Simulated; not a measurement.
# K3Au3Sb2, r2SCAN: a self-consistent calculation at fixed positions

Program: an electronic-structure code (development build), plane waves with its own PAW datasets. The cell matches entry 1510504 of the Crystallography Open Database, at 1.037 times its volume per atom.

## Input

Lengths are in Å, energies in eV and positions fractional. Keys for the starting density, mixing and convergence are left out.

```yaml
crystal:
  lattice:
    - [6.272676, 0.0, 0.0]
    - [-3.136338, 5.432302, 0.0]
    - [-3.136338, 1.810767, 7.259757]
  atoms:
    - { symbol: K, position: [0.5, 0.5, 0.5] }
    - { symbol: Au, position: [0.5, 0.0, 0.0] }
    - { symbol: Au, position: [0.0, 0.5, 0.0] }
    - { symbol: Au, position: [0.5, 0.5, 0.0] }
    - { symbol: Sb, position: [0.2423, 0.7577, 0.7269] }
    - { symbol: Sb, position: [0.7577, 0.2423, 0.2731] }
    - { symbol: K, position: [0.0807, 0.9193, 0.2421] }
    - { symbol: K, position: [0.9193, 0.0807, 0.7579] }
kpoints:
  mp_grid: { grid: [4, 4, 3], shift: [0.5, 0.5, 0.0] }
magnetization:
  spin_polarized: false
scf:
  occupations: { method: fermi_dirac }
  lower_state_search: "off"
hamiltonian:
  pseudopotentials: { kind: paw }
  xc: r2scan
basis:
  ecutwfc: 500
```

## Result

- Free energy: -57120.5960 eV per cell, -7140.0745 eV per atom (its zero depends on the PAW datasets)
- Energy extrapolated to zero smearing: -57120.5959 eV per cell
- Valence electrons: 114
- k-points at the start of the run: 16
- Spin: not polarised

Electrons near each atom are the smooth valence density's integral over a sphere (radii in Å: K 1.40, Au 1.40, Sb 1.40). The spheres may overlap, only waves up to 11 Å⁻¹ are summed, and the values aren't ionic charges.

| Atom | Electrons |
|---|---|
| K 1 | 7.79 |
| Au 2 | 17.86 |
| Au 3 | 17.86 |
| Au 4 | 17.85 |
| Sb 5 | 13.22 |
| Sb 6 | 13.22 |
| K 7 | 7.84 |
| K 8 | 7.84 |

Long-wave Fourier components of the smooth valence density, as its integral over the cell times exp(-iG·r), in electrons:

| h k l | d, Å | Re | Im |
|---|---|---|---|
| 0 0 1 | 7.260 | 41.3 | 0.00 |
| 0 1 0 | 5.271 | -9.60 | 0.00 |
| 1 0 0 | 5.271 | -9.60 | 0.00 |
| 1 -1 -1 | 5.271 | -9.60 | 0.00 |
| 0 1 1 | 4.861 | -25.6 | 0.00 |
| 1 0 -1 | 4.861 | -25.6 | 0.00 |
| 1 -1 0 | 4.861 | -25.6 | 0.00 |
| 0 1 -1 | 3.846 | 7.50 | 0.00 |
| 1 0 1 | 3.846 | 7.50 | 0.00 |
| 1 -1 -2 | 3.846 | 7.49 | 0.00 |
| 0 0 2 | 3.630 | 15.1 | 0.00 |
| 0 1 2 | 3.398 | -22.8 | 0.00 |
| 1 0 -2 | 3.398 | -22.8 | 0.00 |
| 1 -1 1 | 3.398 | -22.8 | 0.00 |

This state isn't known to be the ground state.
